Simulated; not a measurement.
# Au2TmIn, PBE: a self-consistent calculation at fixed positions

Program: an electronic-structure code (development build), plane waves with its own PAW datasets. The cell matches entry 1510433 of the Crystallography Open Database, at 1.044 times its volume per atom.

## Input

Lengths are in Å, energies in eV and positions fractional. Keys for the starting density, mixing and convergence are left out.

```yaml
crystal:
  lattice:
    - [0.0, 3.477389, 3.477389]
    - [3.477389, 0.0, 3.477389]
    - [3.477389, 3.477389, 0.0]
  atoms:
    - { symbol: Au, position: [0.25, 0.25, 0.25] }
    - { symbol: Au, position: [0.75, 0.75, 0.75] }
    - { symbol: Tm, position: [0.5, 0.5, 0.5] }
    - { symbol: In, position: [0.0, 0.0, 0.0] }
kpoints:
  mp_grid: { grid: [5, 5, 5], shift: [0.0, 0.0, 0.0] }
magnetization:
  spin_polarized: false
scf:
  occupations: { method: fermi_dirac, width: 0.055 }
  lower_state_search: "off"
hamiltonian:
  pseudopotentials: { kind: paw }
  xc: pbe
basis:
  ecutwfc: 420
```

## Result

- Free energy: -44810.3433 eV per cell, -11202.5858 eV per atom (its zero depends on the PAW datasets)
- Energy extrapolated to zero smearing: -44810.2502 eV per cell
- Valence electrons: 74
- k-points at the start of the run: 10
- Spin: not polarised

Electrons near each atom are the smooth valence density's integral over a sphere (radii in Å: Au 1.40, Tm 1.40, In 1.40). The spheres may overlap, only waves up to 11 Å⁻¹ are summed, and the values aren't ionic charges.

| Atom | Electrons |
|---|---|
| Au 1 | 17.84 |
| Au 2 | 17.84 |
| Tm 3 | 20.95 |
| In 4 | 11.42 |

Long-wave Fourier components of the smooth valence density, as its integral over the cell times exp(-iG·r), in electrons:

| h k l | d, Å | Re | Im |
|---|---|---|---|
| 0 1 0 | 4.015 | -8.83 | 0.00 |
| 1 0 0 | 4.015 | -8.83 | 0.00 |
| 0 0 1 | 4.015 | -8.83 | 0.00 |
| 1 1 1 | 4.015 | -8.83 | 0.00 |
| 1 1 0 | 3.477 | -0.81 | 0.00 |
| 0 1 1 | 3.477 | -0.81 | 0.00 |
| 1 0 1 | 3.477 | -0.81 | 0.00 |
| 1 -1 0 | 2.459 | 39.0 | 0.00 |
| 0 1 -1 | 2.459 | 39.0 | 0.00 |
| 1 0 -1 | 2.459 | 39.0 | 0.00 |
| 1 2 1 | 2.459 | 39.0 | 0.00 |
| 2 1 1 | 2.459 | 39.0 | 0.00 |
| 1 1 2 | 2.459 | 39.0 | 0.00 |
| 0 2 1 | 2.097 | -7.12 | 0.00 |

This state isn't known to be the ground state.
